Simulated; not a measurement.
# LaF6Ba2Ru, PBE: a self-consistent calculation at fixed positions

Program: an electronic-structure code (development build), plane waves with its own PAW datasets. The cell is a known structure type with other elements put in, at an estimated volume. It was generated, and needn't be a real material.

## Input

Lengths are in Å, energies in eV and positions fractional. Keys for the starting density, mixing and convergence are left out.

```yaml
crystal:
  lattice:
    - [3.057726, 3.109892, 4.366936]
    - [3.060969, -3.088571, 4.366936]
    - [6.168999, 0.0, 0.0]
  atoms:
    - { symbol: La, position: [0.5, 0.5, 0.0] }
    - { symbol: F, position: [0.207, 0.749, 0.296] }
    - { symbol: F, position: [0.793, 0.251, 0.704] }
    - { symbol: F, position: [0.803, 0.247, 0.236] }
    - { symbol: F, position: [0.197, 0.753, 0.764] }
    - { symbol: Ba, position: [0.752, 0.74, 0.258] }
    - { symbol: Ba, position: [0.248, 0.26, 0.742] }
    - { symbol: Ru, position: [0.0, 0.0, 0.5] }
    - { symbol: F, position: [0.262, 0.188, 0.278] }
    - { symbol: F, position: [0.738, 0.812, 0.722] }
kpoints:
  mp_grid: { grid: [4, 4, 4], shift: [0.5, 0.5, 0.0] }
magnetization:
  spin_polarized: false
scf:
  occupations: { method: fermi_dirac }
  lower_state_search: "off"
hamiltonian:
  pseudopotentials: { kind: paw }
  xc: pbe
basis:
  ecutwfc: 420
```

## Result

- Free energy: -28882.0662 eV per cell, -2888.2066 eV per atom (its zero depends on the PAW datasets)
- Energy extrapolated to zero smearing: -28881.8549 eV per cell
- Valence electrons: 89
- k-points at the start of the run: 32
- Spin: not polarised

Electrons near each atom are the smooth valence density's integral over a sphere (radii in Å: La 1.40, F 0.96, Ba 1.40, Ru 1.40). The spheres may overlap, only waves up to 11 Å⁻¹ are summed, and the values aren't ionic charges.

| Atom | Electrons |
|---|---|
| La 1 | 8.41 |
| F 2 | 6.74 |
| F 3 | 6.74 |
| F 4 | 6.74 |
| F 5 | 6.74 |
| Ba 6 | 7.41 |
| Ba 7 | 7.41 |
| Ru 8 | 15.74 |
| F 9 | 6.75 |
| F 10 | 6.75 |

Long-wave Fourier components of the smooth valence density, as its integral over the cell times exp(-iG·r), in electrons:

| h k l | d, Å | Re | Im |
|---|---|---|---|
| 1 0 0 | 5.061 | 12.6 | 0.00 |
| 0 0 1 | 5.053 | -11.3 | 0.00 |
| 0 1 0 | 5.049 | 10.0 | 0.00 |
| 1 1 1 | 5.025 | -10.6 | 0.00 |
| 0 1 1 | 4.374 | -20.2 | 0.00 |
| 1 0 1 | 4.371 | -20.0 | 0.00 |
| 1 1 0 | 4.367 | 19.6 | 0.00 |
| 1 0 -1 | 3.099 | -11.2 | 0.00 |
| 1 -1 0 | 3.099 | 10.3 | 0.00 |
| 0 1 -1 | 3.093 | -11.5 | 0.00 |
| 2 1 1 | 3.086 | -11.6 | 0.00 |
| 1 1 2 | 3.084 | 10.8 | 0.00 |
| 1 2 1 | 3.081 | -11.5 | 0.00 |
| 1 -1 -1 | 2.644 | -1.31 | 0.00 |

This state isn't known to be the ground state.
